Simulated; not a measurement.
# C6Sc2Al6, PBE: a self-consistent calculation at fixed positions

Program: an electronic-structure code (development build), plane waves with its own PAW datasets. The cell is disordered. It was generated, and needn't be a real material.

## Input

Lengths are in Å, energies in eV and positions fractional. Keys for the starting density, mixing and convergence are left out.

```yaml
crystal:
  lattice:
    - [6.372152, -0.633142, 0.394191]
    - [-0.175435, 6.214187, 0.260314]
    - [1.170432, 1.001262, 4.799357]
  atoms:
    - { symbol: C, position: [0.499535, 0.823861, 0.030688] }
    - { symbol: C, position: [0.654389, 0.331325, 0.056778] }
    - { symbol: C, position: [0.488241, 0.567289, 0.859715] }
    - { symbol: C, position: [0.417792, 0.29968, 0.391827] }
    - { symbol: C, position: [0.15052, 0.353949, 0.711336] }
    - { symbol: C, position: [0.286762, 0.587168, 0.319043] }
    - { symbol: Sc, position: [0.535147, 0.924507, 0.474769] }
    - { symbol: Sc, position: [0.000971, 0.814309, 0.466298] }
    - { symbol: Al, position: [0.295546, 0.06954, 0.931943] }
    - { symbol: Al, position: [0.891235, 0.049174, 0.880969] }
    - { symbol: Al, position: [0.938873, 0.2807, 0.209194] }
    - { symbol: Al, position: [0.747071, 0.646855, 0.156694] }
    - { symbol: Al, position: [0.149187, 0.668681, 0.940671] }
    - { symbol: Al, position: [0.660981, 0.34842, 0.615828] }
kpoints:
  mp_grid: { grid: [3, 3, 4], shift: [0.0, 0.0, 0.0] }
magnetization:
  spin_polarized: false
scf:
  occupations: { method: fermi_dirac }
  lower_state_search: "off"
hamiltonian:
  pseudopotentials: { kind: paw }
  xc: pbe
basis:
  ecutwfc: 420
```

## Result

- Free energy: -8985.1678 eV per cell, -641.7977 eV per atom (its zero depends on the PAW datasets)
- Energy extrapolated to zero smearing: -8985.0593 eV per cell
- Valence electrons: 64
- k-points at the start of the run: 19
- Spin: not polarised

Electrons near each atom are the smooth valence density's integral over a sphere (radii in Å: C 1.06, Sc 1.40, Al 1.40). The spheres may overlap, only waves up to 11 Å⁻¹ are summed, and the values aren't ionic charges.

| Atom | Electrons |
|---|---|
| C 1 | 3.60 |
| C 2 | 3.58 |
| C 3 | 3.40 |
| C 4 | 3.42 |
| C 5 | 3.41 |
| C 6 | 3.40 |
| Sc 7 | 9.63 |
| Sc 8 | 9.62 |
| Al 9 | 2.29 |
| Al 10 | 2.30 |
| Al 11 | 2.36 |
| Al 12 | 2.55 |
| Al 13 | 2.43 |
| Al 14 | 2.49 |

Long-wave Fourier components of the smooth valence density, as its integral over the cell times exp(-iG·r), in electrons:

| h k l | d, Å | Re | Im |
|---|---|---|---|
| 1 0 0 | 6.055 | -7.44 | -1.12 |
| 0 1 0 | 5.932 | 2.45 | 8.29 |
| 1 -1 0 | 4.734 | -1.66 | 1.54 |
| 0 0 1 | 4.663 | -8.97 | -3.65 |
| 1 0 1 | 4.412 | -1.12 | 3.46 |
| 0 1 1 | 4.290 | -5.08 | -7.40 |
| 1 1 0 | 3.870 | -0.33 | 5.47 |
| 1 1 1 | 3.758 | 10.1 | -11.3 |
| 1 -1 1 | 3.356 | -2.01 | 5.23 |
| 1 -1 -1 | 3.289 | 3.37 | -0.07 |
| 0 1 -1 | 3.254 | -9.90 | -4.45 |
| 1 0 -1 | 3.242 | -3.56 | 0.61 |
| 2 0 0 | 3.027 | 13.3 | -3.64 |
| 2 0 1 | 2.997 | -6.06 | -0.29 |

This state isn't known to be the ground state.
